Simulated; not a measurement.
# Au2O4Cs2, r2SCAN +U: a self-consistent calculation at fixed positions

Program: an electronic-structure code (development build), plane waves with its own PAW datasets. The cell is a known structure type with other elements put in, at an estimated volume. It was generated, and needn't be a real material.

## Input

Lengths are in Å, energies in eV and positions fractional. Keys for the starting density, mixing and convergence are left out.

```yaml
crystal:
  lattice:
    - [5.281328, 0.0, 0.0]
    - [2.640664, -6.166608, 0.0]
    - [0.0, 0.0, -5.493795]
  atoms:
    - { symbol: Au, position: [0.0, 0.0, 0.75] }
    - { symbol: Au, position: [0.0, 0.0, 0.25] }
    - { symbol: O, position: [0.103, 0.794, 0.0] }
    - { symbol: O, position: [0.897, 0.206, 0.5] }
    - { symbol: O, position: [0.897, 0.206, 0.0] }
    - { symbol: O, position: [0.103, 0.794, 0.5] }
    - { symbol: Cs, position: [0.319, 0.362, 0.75] }
    - { symbol: Cs, position: [0.681, 0.638, 0.25] }
kpoints:
  mp_grid: { grid: [4, 3, 4], shift: [0.5, 0.5, 0.5] }
magnetization:
  spin_polarized: false
scf:
  occupations: { method: fermi_dirac }
  lower_state_search: "off"
hamiltonian:
  pseudopotentials: { kind: paw }
  xc: r2scan
  hubbard:
    projectors: all-electron-ortho-atomic
    sites: [{ species: Au, l: d, u_eff: 4.86 }]
basis:
  ecutwfc: 500
```

## Result

- Free energy: -39964.6014 eV per cell, -4995.5752 eV per atom (its zero depends on the PAW datasets)
- Energy extrapolated to zero smearing: -39964.6014 eV per cell
- Valence electrons: 80
- k-points at the start of the run: 12
- Spin: not polarised

Electrons near each atom are the smooth valence density's integral over a sphere (radii in Å: Au 1.40, O 0.95, Cs 1.40). The spheres may overlap, only waves up to 11 Å⁻¹ are summed, and the values aren't ionic charges.

| Atom | Electrons |
|---|---|
| Au 1 | 19.14 |
| Au 2 | 19.14 |
| O 3 | 5.85 |
| O 4 | 5.85 |
| O 5 | 5.85 |
| O 6 | 5.85 |
| Cs 7 | 6.70 |
| Cs 8 | 6.70 |

Eigenvalues of the Hubbard occupation matrices (for one spin):

- Au 1 5d: 0.57 0.93 0.99 0.99 1.00
- Au 2 5d: 0.57 0.93 0.99 0.99 1.00

Long-wave Fourier components of the smooth valence density, as its integral over the cell times exp(-iG·r), in electrons:

| h k l | d, Å | Re | Im |
|---|---|---|---|
| 0 1 0 | 6.167 | 30.8 | 0.00 |
| 1 0 0 | 4.855 | 43.6 | 0.00 |
| 1 1 0 | 4.855 | 43.6 | 0.00 |
| 0 1 1 | 4.102 | 7.44 | 0.00 |
| 0 1 -1 | 4.102 | -7.44 | 0.00 |
| 1 0 1 | 3.638 | 7.59 | 0.00 |
| 1 0 -1 | 3.638 | -7.59 | 0.00 |
| 1 1 1 | 3.638 | -7.59 | 0.00 |
| 1 1 -1 | 3.638 | 7.59 | 0.00 |
| 1 2 0 | 3.244 | 24.3 | 0.00 |
| 1 -1 0 | 3.244 | 24.3 | 0.00 |
| 0 2 0 | 3.083 | 6.90 | 0.00 |
| 1 2 1 | 2.793 | 1.36 | 0.00 |
| 1 2 -1 | 2.793 | -1.36 | 0.00 |

This state isn't known to be the ground state.
